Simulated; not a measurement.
# Zn3Ag3F9, PBE: a self-consistent calculation at fixed positions

Program: an electronic-structure code (development build), plane waves with its own PAW datasets. The cell is a slab in vacuum. It was generated, and needn't be a real material.

## Input

Lengths are in Å, energies in eV and positions fractional. Keys for the starting density, mixing and convergence are left out.

```yaml
crystal:
  lattice:
    - [8.638098, 0.0, 0.0]
    - [-0.009944, 3.859104, 0.0]
    - [0.0, 0.0, 19.16850742]
  atoms:
    - { symbol: Zn, position: [0.394061, 0.486567, 0.38608211] }
    - { symbol: Zn, position: [0.991757, 0.504098, 0.47904907] }
    - { symbol: Zn, position: [0.598593, 0.506065, 0.5680296] }
    - { symbol: Ag, position: [0.70007, 0.979848, 0.43323908] }
    - { symbol: Ag, position: [0.297644, 0.004253, 0.52524705] }
    - { symbol: Ag, position: [0.896661, 0.004357, 0.61226913] }
    - { symbol: F, position: [0.395584, 0.014253, 0.38892566] }
    - { symbol: F, position: [0.997253, 0.013023, 0.47719531] }
    - { symbol: F, position: [0.602877, 0.002224, 0.56625415] }
    - { symbol: F, position: [0.898851, 0.504259, 0.38806872] }
    - { symbol: F, position: [0.493724, 0.487461, 0.47817014] }
    - { symbol: F, position: [0.100658, 0.473717, 0.5662647] }
    - { symbol: F, position: [0.203637, 0.516499, 0.43276223] }
    - { symbol: F, position: [0.799994, 0.508737, 0.52463998] }
    - { symbol: F, position: [0.396391, 0.509139, 0.61391789] }
kpoints:
  mp_grid: { grid: [2, 5, 1], shift: [0.5, 0.5, 0.0] }
magnetization:
  spin_polarized: false
scf:
  occupations: { method: fermi_dirac }
hamiltonian:
  pseudopotentials: { kind: paw }
  xc: pbe
basis:
  ecutwfc: 420
efield:
  axis: 3
  dipole_correction: true
```

## Result

- Free energy: -40000.4563 eV per cell, -2666.6971 eV per atom (its zero depends on the PAW datasets)
- Energy extrapolated to zero smearing: -40000.4405 eV per cell
- Valence electrons: 156
- k-points at the start of the run: 5
- Spin: not polarised

Electrons near each atom are the smooth valence density's integral over a sphere (radii in Å: Zn 1.40, Ag 1.40, F 0.96). The spheres may overlap, only waves up to 11 Å⁻¹ are summed, and the values aren't ionic charges.

| Atom | Electrons |
|---|---|
| Zn 1 | 11.81 |
| Zn 2 | 12.38 |
| Zn 3 | 12.00 |
| Ag 4 | 17.69 |
| Ag 5 | 17.69 |
| Ag 6 | 17.66 |
| F 7 | 6.72 |
| F 8 | 6.74 |
| F 9 | 6.73 |
| F 10 | 6.65 |
| F 11 | 6.73 |
| F 12 | 6.66 |
| F 13 | 6.73 |
| F 14 | 6.75 |
| F 15 | 6.64 |

Long-wave Fourier components of the smooth valence density, as its integral over the cell times exp(-iG·r), in electrons:

| h k l | d, Å | Re | Im |
|---|---|---|---|
| 0 0 1 | 19.169 | -137 | 0.57 |
| 0 0 2 | 9.584 | 89.2 | -0.97 |
| 1 0 0 | 8.638 | -4.36 | 6.31 |
| 1 0 1 | 7.875 | -2.05 | 1.43 |
| 1 0 -1 | 7.875 | 8.53 | -11.6 |
| 1 0 2 | 6.417 | 6.60 | -6.40 |
| 1 0 -2 | 6.417 | -6.98 | 9.93 |
| 0 0 3 | 6.389 | -32.7 | 1.23 |
| 1 0 3 | 5.137 | -6.95 | 5.83 |
| 1 0 -3 | 5.137 | -0.92 | -0.34 |
| 0 0 4 | 4.792 | -10.6 | -1.52 |
| 2 0 0 | 4.319 | 5.21 | 22.8 |
| 2 0 1 | 4.213 | -1.10 | -11.0 |
| 2 0 -1 | 4.213 | -5.68 | -19.3 |

This state isn't known to be the ground state.
